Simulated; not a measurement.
# Cs2TlBr6, a composed functional: a self-consistent calculation at fixed positions

Program: an electronic-structure code (development build), plane waves with its own PAW datasets. The cell is a known structure type with other elements put in, then strained and with its atoms displaced. It was generated, and needn't be a real material.

## Input

Lengths are in Å, energies in eV and positions fractional. Keys for the starting density, mixing and convergence are left out.

```yaml
crystal:
  lattice:
    - [0.008965, 5.457438, 5.449791]
    - [5.385566, 0.021676, 5.437081]
    - [5.414115, 5.473276, -0.006873]
  atoms:
    - { symbol: Cs, position: [0.262521, 0.254658, 0.264205] }
    - { symbol: Cs, position: [0.743251, 0.742838, 0.722755] }
    - { symbol: Tl, position: [0.013852, 0.005101, 0.988849] }
    - { symbol: Br, position: [0.765065, 0.219041, 0.215783] }
    - { symbol: Br, position: [0.228354, 0.771395, 0.241702] }
    - { symbol: Br, position: [0.226315, 0.740203, 0.794699] }
    - { symbol: Br, position: [0.770596, 0.248469, 0.792472] }
    - { symbol: Br, position: [0.222019, 0.233599, 0.77866] }
    - { symbol: Br, position: [0.797227, 0.752271, 0.239721] }
kpoints:
  mp_grid: { grid: [3, 3, 3], shift: [0.0, 0.5, 0.5] }
magnetization:
  spin_polarized: false
scf:
  occupations: { method: fermi_dirac }
  lower_state_search: "off"
hamiltonian:
  pseudopotentials: { kind: paw }
  xc: { exchange: { slater: 0.82, rpw86: 0.18 }, correlation: lyp }
basis:
  ecutwfc: 420
```

## Result

- Free energy: -38205.0371 eV per cell, -4245.0041 eV per atom (its zero depends on the PAW datasets)
- Energy extrapolated to zero smearing: -38204.9236 eV per cell
- Valence electrons: 73
- k-points at the start of the run: 14
- Spin: not polarised

Electrons near each atom are the smooth valence density's integral over a sphere (radii in Å: Cs 1.40, Tl 1.40, Br 1.40). The spheres may overlap, only waves up to 11 Å⁻¹ are summed, and the values aren't ionic charges.

| Atom | Electrons |
|---|---|
| Cs 1 | 6.64 |
| Cs 2 | 6.65 |
| Tl 3 | 11.81 |
| Br 4 | 6.15 |
| Br 5 | 6.05 |
| Br 6 | 6.07 |
| Br 7 | 6.14 |
| Br 8 | 6.16 |
| Br 9 | 6.06 |

Long-wave Fourier components of the smooth valence density, as its integral over the cell times exp(-iG·r), in electrons:

| h k l | d, Å | Re | Im |
|---|---|---|---|
| 0 0 1 | 6.292 | 15.1 | 0.28 |
| 1 1 1 | 6.282 | 20.5 | -0.74 |
| 1 0 0 | 6.268 | 15.6 | -1.05 |
| 0 1 0 | 6.248 | 12.6 | -0.22 |
| 1 0 1 | 5.454 | 9.24 | -0.71 |
| 1 1 0 | 5.447 | 8.99 | 0.08 |
| 0 1 1 | 5.395 | 9.27 | -3.10 |
| 2 1 1 | 3.856 | 9.92 | 2.40 |
| 0 1 -1 | 3.852 | 9.15 | -1.08 |
| 1 1 2 | 3.849 | 10.1 | 1.11 |
| 1 0 -1 | 3.840 | 9.98 | -1.41 |
| 1 2 1 | 3.826 | 9.15 | -3.89 |
| 1 -1 0 | 3.823 | 9.22 | -1.25 |
| 1 0 2 | 3.292 | 9.29 | 1.05 |

This state isn't known to be the ground state.
